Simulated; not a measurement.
# Nb4Mn2Ba5O18, r2SCAN: a self-consistent calculation at fixed positions

Program: an electronic-structure code (development build), plane waves with its own PAW datasets. The cell is a crystal's, with a point defect. It was generated, and needn't be a real material.

## Input

Lengths are in Å, energies in eV and positions fractional. Keys for the starting density, mixing and convergence are left out.

```yaml
crystal:
  lattice:
    - [5.7824, 0.013896, 0.028478]
    - [0.024078, 9.987846, -0.090157]
    - [0.035001, -0.063973, 7.078779]
  atoms:
    - { symbol: Nb, position: [0.989897, 0.334911, 0.176403] }
    - { symbol: Nb, position: [0.492558, 0.832909, 0.172869] }
    - { symbol: Nb, position: [0.492328, 0.172359, 0.827243] }
    - { symbol: Nb, position: [0.993752, 0.665059, 0.832869] }
    - { symbol: Mn, position: [0.005825, 0.9988, 0.500398] }
    - { symbol: Mn, position: [0.478487, 0.504149, 0.486834] }
    - { symbol: Ba, position: [0.989388, 0.992463, 0.997894] }
    - { symbol: Ba, position: [0.501753, 0.498484, 0.997048] }
    - { symbol: Ba, position: [0.004231, 0.338021, 0.673034] }
    - { symbol: Ba, position: [0.498671, 0.839302, 0.675476] }
    - { symbol: Ba, position: [0.002543, 0.669226, 0.333693] }
    - { symbol: O, position: [0.004307, 0.497361, 0.010387] }
    - { symbol: O, position: [0.506533, 0.002321, 0.004912] }
    - { symbol: O, position: [0.745635, 0.24635, 0.006395] }
    - { symbol: O, position: [0.260904, 0.748086, 0.996381] }
    - { symbol: O, position: [0.748696, 0.75565, 0.014192] }
    - { symbol: O, position: [0.243774, 0.25341, 0.994622] }
    - { symbol: O, position: [0.006747, 0.173259, 0.310808] }
    - { symbol: O, position: [0.513793, 0.675303, 0.32926] }
    - { symbol: O, position: [0.74832, 0.915326, 0.311301] }
    - { symbol: O, position: [0.245597, 0.410671, 0.324315] }
    - { symbol: O, position: [0.760264, 0.40422, 0.321552] }
    - { symbol: O, position: [0.256512, 0.909786, 0.330722] }
    - { symbol: O, position: [0.757197, 0.583239, 0.685542] }
    - { symbol: O, position: [0.258087, 0.085377, 0.687077] }
    - { symbol: O, position: [0.99426, 0.825695, 0.688815] }
    - { symbol: O, position: [0.508604, 0.322499, 0.670377] }
    - { symbol: O, position: [0.740876, 0.084532, 0.676217] }
    - { symbol: O, position: [0.238603, 0.593758, 0.676275] }
kpoints:
  mp_grid: { grid: [3, 2, 3], shift: [0.0, 0.0, 0.0] }
magnetization:
  spin_polarized: false
scf:
  occupations: { method: methfessel_paxton, width: 0.239 }
  lower_state_search: "off"
hamiltonian:
  pseudopotentials: { kind: paw }
  xc: r2scan
basis:
  ecutwfc: 500
```

## Result

- Free energy: -66150.5765 eV per cell, -2281.0544 eV per atom (its zero depends on the PAW datasets)
- Energy extrapolated to zero smearing: -66150.5390 eV per cell
- Valence electrons: 240
- k-points at the start of the run: 10
- Spin: not polarised

Electrons near each atom are the smooth valence density's integral over a sphere (radii in Å: Nb 1.40, Mn 1.40, Ba 1.40, O 0.95). The spheres may overlap, only waves up to 11 Å⁻¹ are summed, and the values aren't ionic charges.

| Atom | Electrons |
|---|---|
| Nb 1 | 12.33 |
| Nb 2 | 12.11 |
| Nb 3 | 12.08 |
| Nb 4 | 12.06 |
| Mn 5 | 14.19 |
| Mn 6 | 14.32 |
| Ba 7 | 7.41 |
| Ba 8 | 7.40 |
| Ba 9 | 7.38 |
| Ba 10 | 7.39 |
| Ba 11 | 7.39 |
| O 12 | 5.79 |
| O 13 | 5.72 |
| O 14 | 5.74 |
| O 15 | 5.79 |
| O 16 | 5.80 |
| O 17 | 5.76 |
| O 18 | 5.67 |
| O 19 | 5.74 |
| O 20 | 5.69 |
| O 21 | 5.70 |
| O 22 | 5.78 |
| O 23 | 5.73 |
| O 24 | 5.74 |
| O 25 | 5.73 |
| O 26 | 5.75 |
| O 27 | 5.72 |
| O 28 | 5.68 |
| O 29 | 5.75 |

Long-wave Fourier components of the smooth valence density, as its integral over the cell times exp(-iG·r), in electrons:

| h k l | d, Å | Re | Im |
|---|---|---|---|
| 0 1 0 | 9.986 | -4.05 | 7.81 |
| 0 0 1 | 7.078 | 3.13 | 5.16 |
| 0 1 -1 | 5.824 | -3.05 | -7.04 |
| 1 0 0 | 5.782 | 6.99 | -1.08 |
| 0 1 1 | 5.726 | 7.11 | 1.16 |
| 1 1 0 | 5.015 | 6.40 | -3.77 |
| 0 2 0 | 4.993 | 4.97 | 7.12 |
| 1 -1 0 | 4.993 | 5.88 | 6.52 |
| 1 0 1 | 4.500 | -1.05 | -1.54 |
| 1 0 -1 | 4.456 | -3.63 | 7.63 |
| 0 2 -1 | 4.115 | -62.8 | 0.83 |
| 1 -1 1 | 4.114 | 2.48 | -5.00 |
| 1 1 -1 | 4.093 | -0.03 | 5.50 |
| 1 1 1 | 4.091 | -62.7 | -2.13 |

This state isn't known to be the ground state.
